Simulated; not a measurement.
# O6H6Y2, PBEsol: a self-consistent calculation at fixed positions

Program: an electronic-structure code (development build), plane waves with its own PAW datasets. The cell is strained, with displaced atoms. It was generated, and needn't be a real material.

## Input

Lengths are in Å, energies in eV and positions fractional. Keys for the starting density, mixing and convergence are left out.

```yaml
crystal:
  lattice:
    - [6.397821, 0.118311, -0.092159]
    - [-3.09645, 5.286346, 0.106668]
    - [-0.052166, 0.039601, 3.600015]
  atoms:
    - { symbol: O, position: [0.412454, 0.312164, 0.276958] }
    - { symbol: O, position: [0.088029, 0.417593, 0.719155] }
    - { symbol: O, position: [0.68515, 0.093882, 0.25723] }
    - { symbol: O, position: [0.600653, 0.664246, 0.766017] }
    - { symbol: O, position: [0.913805, 0.610546, 0.21004] }
    - { symbol: O, position: [0.319878, 0.925033, 0.754434] }
    - { symbol: H, position: [0.255305, 0.149317, 0.280372] }
    - { symbol: H, position: [0.130007, 0.260278, 0.762511] }
    - { symbol: H, position: [0.876094, 0.116729, 0.312798] }
    - { symbol: H, position: [0.715864, 0.845312, 0.72047] }
    - { symbol: H, position: [0.894484, 0.738594, 0.227292] }
    - { symbol: H, position: [0.126198, 0.863958, 0.751143] }
    - { symbol: "Y", position: [0.360147, 0.67606, 0.233509] }
    - { symbol: "Y", position: [0.681033, 0.339453, 0.765335] }
kpoints:
  mp_grid: { grid: [3, 4, 5], shift: [0.5, 0.0, 0.5] }
magnetization:
  spin_polarized: false
scf:
  occupations: { method: fermi_dirac, width: 0.1161 }
  lower_state_search: "off"
hamiltonian:
  pseudopotentials: { kind: paw }
  xc: pbesol
basis:
  ecutwfc: 420
```

## Result

- Free energy: -11059.5233 eV per cell, -789.9660 eV per atom (its zero depends on the PAW datasets)
- Energy extrapolated to zero smearing: -11059.5233 eV per cell
- Valence electrons: 64
- k-points at the start of the run: 31
- Spin: not polarised

Electrons near each atom are the smooth valence density's integral over a sphere (radii in Å: O 0.95, H 0.66, Y 1.40). The spheres may overlap, only waves up to 11 Å⁻¹ are summed, and the values aren't ionic charges.

| Atom | Electrons |
|---|---|
| O 1 | 5.80 |
| O 2 | 5.69 |
| O 3 | 5.70 |
| O 4 | 5.85 |
| O 5 | 5.95 |
| O 6 | 5.72 |
| H 7 | 0.95 |
| H 8 | 0.74 |
| H 9 | 0.68 |
| H 10 | 0.99 |
| H 11 | 1.41 |
| H 12 | 0.77 |
| Y 13 | 8.85 |
| Y 14 | 8.95 |

Long-wave Fourier components of the smooth valence density, as its integral over the cell times exp(-iG·r), in electrons:

| h k l | d, Å | Re | Im |
|---|---|---|---|
| 1 0 0 | 5.580 | -11.3 | 1.40 |
| 1 -1 0 | 5.395 | -9.84 | -1.34 |
| 0 1 0 | 5.342 | -10.9 | 0.34 |
| 0 0 1 | 3.598 | 0.82 | 0.14 |
| 2 -1 0 | 3.196 | 0.49 | -1.12 |
| 1 1 0 | 3.163 | 0.70 | -1.23 |
| 1 -2 0 | 3.062 | -0.26 | -1.42 |
| 1 -1 -1 | 3.046 | -2.17 | -0.87 |
| 1 0 -1 | 3.043 | 0.62 | 0.33 |
| 0 1 1 | 3.017 | 0.23 | 1.45 |
| 1 0 1 | 3.005 | -0.57 | 2.38 |
| 0 1 -1 | 2.953 | -1.86 | 3.89 |
| 1 -1 1 | 2.944 | 0.70 | -2.24 |
| 2 0 0 | 2.790 | -3.52 | 0.90 |

This state isn't known to be the ground state.
